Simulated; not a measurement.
# CdSnNa2S4, r2SCAN: a self-consistent calculation at fixed positions

Program: an electronic-structure code (development build), plane waves with its own PAW datasets. The cell matches entry 7011307 of the Crystallography Open Database, at 0.973 times its volume per atom.

## Input

Lengths are in Å, energies in eV and positions fractional. Keys for the starting density, mixing and convergence are left out.

```yaml
crystal:
  lattice:
    - [4.598165, 4.667023, 0.0]
    - [4.598165, -4.667023, 0.0]
    - [4.605199, 0.0, -4.632614]
  atoms:
    - { symbol: Cd, position: [0.0054, 0.9946, 0.5] }
    - { symbol: Sn, position: [0.25505, 0.74495, 0.0] }
    - { symbol: Na, position: [0.7966, 0.2034, 0.0] }
    - { symbol: Na, position: [0.5373, 0.4627, 0.5] }
    - { symbol: S, position: [0.6156, 0.8502, 0.9741] }
    - { symbol: S, position: [0.1498, 0.3844, 0.0259] }
    - { symbol: S, position: [0.3335, 0.0803, 0.5618] }
    - { symbol: S, position: [0.9197, 0.6665, 0.4382] }
kpoints:
  mp_grid: { grid: [4, 4, 4], shift: [0.5, 0.5, 0.0] }
magnetization:
  spin_polarized: false
scf:
  occupations: { method: fermi_dirac }
  lower_state_search: "off"
hamiltonian:
  pseudopotentials: { kind: paw }
  xc: r2scan
basis:
  ecutwfc: 500
```

## Result

- Free energy: -20914.6698 eV per cell, -2614.3337 eV per atom (its zero depends on the PAW datasets)
- Energy extrapolated to zero smearing: -20914.6698 eV per cell
- Valence electrons: 76
- k-points at the start of the run: 22
- Spin: not polarised

Electrons near each atom are the smooth valence density's integral over a sphere (radii in Å: Cd 1.40, Sn 1.40, Na 1.40, S 1.32). The spheres may overlap, only waves up to 11 Å⁻¹ are summed, and the values aren't ionic charges.

| Atom | Electrons |
|---|---|
| Cd 1 | 18.82 |
| Sn 2 | 12.47 |
| Na 3 | 8.22 |
| Na 4 | 8.36 |
| S 5 | 5.43 |
| S 6 | 5.43 |
| S 7 | 5.43 |
| S 8 | 5.43 |

Long-wave Fourier components of the smooth valence density, as its integral over the cell times exp(-iG·r), in electrons:

| h k l | d, Å | Re | Im |
|---|---|---|---|
| 0 1 1 | 5.352 | -8.75 | 7.48 |
| 1 0 1 | 5.352 | -8.75 | -7.48 |
| 0 1 0 | 5.346 | 12.5 | 4.99 |
| 1 0 0 | 5.346 | 12.5 | -4.99 |
| 1 -1 0 | 4.667 | 7.01 | 0.28 |
| 0 0 1 | 4.633 | -5.47 | 0.00 |
| 1 1 1 | 4.598 | -5.51 | 0.00 |
| 1 -1 1 | 3.288 | -34.0 | 20.2 |
| 1 -1 -1 | 3.288 | -34.0 | 20.2 |
| 0 2 1 | 3.276 | -35.3 | 3.37 |
| 2 0 1 | 3.276 | -35.3 | -3.37 |
| 1 1 2 | 3.266 | 25.3 | 0.00 |
| 1 1 0 | 3.261 | 25.3 | 0.00 |
| 1 -2 -1 | 2.809 | -11.7 | -0.92 |

This state isn't known to be the ground state.
